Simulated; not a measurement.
# Cl2O2Sm2, PBE with spin-orbit coupling: a self-consistent calculation at fixed positions

Program: an electronic-structure code (development build), plane waves with its own PAW datasets. The cell is a known structure type with other elements put in, at an estimated volume. It was generated, and needn't be a real material.

## Input

Lengths are in Å, energies in eV and positions fractional. Keys for the starting density, mixing and convergence are left out.

```yaml
crystal:
  lattice:
    - [4.003443, 0.0, 0.0]
    - [0.0, 4.003443, 0.0]
    - [0.0, 0.0, 6.785835]
  atoms:
    - { symbol: Cl, position: [0.0, 0.5, 0.635] }
    - { symbol: Cl, position: [0.5, 0.0, 0.365] }
    - { symbol: O, position: [0.0, 0.0, 0.0] }
    - { symbol: O, position: [0.5, 0.5, 0.0] }
    - { symbol: Sm, position: [0.0, 0.5, 0.18], spin: 5, spin_axis: [0.0, 0.0, 1.0] }
    - { symbol: Sm, position: [0.5, 0.0, 0.82], spin: 5, spin_axis: [0.0, 0.0, 1.0] }
kpoints:
  mp_grid: { grid: [5, 5, 3], shift: [0.5, 0.5, 0.5] }
magnetization:
  noncollinear: true
  spin_orbit: true
scf:
  occupations: { method: fermi_dirac }
hamiltonian:
  pseudopotentials: { kind: paw_fr }
  xc: pbe
basis:
  ecutwfc: 420
```

## Result

- Free energy: -19811.7764 eV per cell, -3301.9627 eV per atom (its zero depends on the PAW datasets)
- Energy extrapolated to zero smearing: -19811.5941 eV per cell
- Valence electrons: 58
- k-points at the start of the run: 12
- Spin: spinor wavefunctions
- Total spin moment of the cell: about (0.0, 0.0, 9.9) μB

Electrons near each atom are the smooth valence density's integral over a sphere (radii in Å: Cl 1.28, O 0.95, Sm 1.40). The spheres may overlap, only waves up to 11 Å⁻¹ are summed, and the values aren't ionic charges. The spin moments are the program's own, under a smooth weight round each atom that overlaps its neighbours', so an atom can show some of a neighbour's spin and they needn't add up to the total.

| Atom | Electrons | Spin moment (x, y, z), μB |
|---|---|---|
| Cl 1 | 6.25 | 0.00, 0.00, -0.02 |
| Cl 2 | 6.25 | 0.00, 0.00, -0.02 |
| O 3 | 5.67 | 0.00, 0.00, -0.02 |
| O 4 | 5.67 | 0.00, 0.00, -0.02 |
| Sm 5 | 13.67 | 0.00, 0.00, 4.83 |
| Sm 6 | 13.67 | 0.00, 0.00, 4.83 |

Long-wave Fourier components of the smooth valence density, as its integral over the cell times exp(-iG·r), in electrons:

| h k l | d, Å | Re | Im |
|---|---|---|---|
| 0 0 1 | 6.786 | 15.1 | 0.00 |
| 0 1 1 | 3.448 | 0.00 | 11.4 |
| 0 1 -1 | 3.448 | 0.00 | -11.4 |
| 1 0 1 | 3.448 | 0.00 | -11.4 |
| 1 0 -1 | 3.448 | 0.00 | 11.4 |
| 0 0 2 | 3.393 | -3.50 | 0.00 |
| 1 1 0 | 2.831 | -14.1 | 0.00 |
| 1 -1 0 | 2.831 | -14.1 | 0.00 |
| 1 1 1 | 2.613 | 5.57 | 0.00 |
| 1 1 -1 | 2.613 | 5.57 | 0.00 |
| 1 -1 1 | 2.613 | 5.57 | 0.00 |
| 1 -1 -1 | 2.613 | 5.57 | 0.00 |
| 0 1 2 | 2.588 | 0.00 | 16.9 |
| 0 1 -2 | 2.588 | 0.00 | -16.9 |

This state isn't known to be the ground state. An open f shell has many self-consistent states, and a run often ends in a higher one.
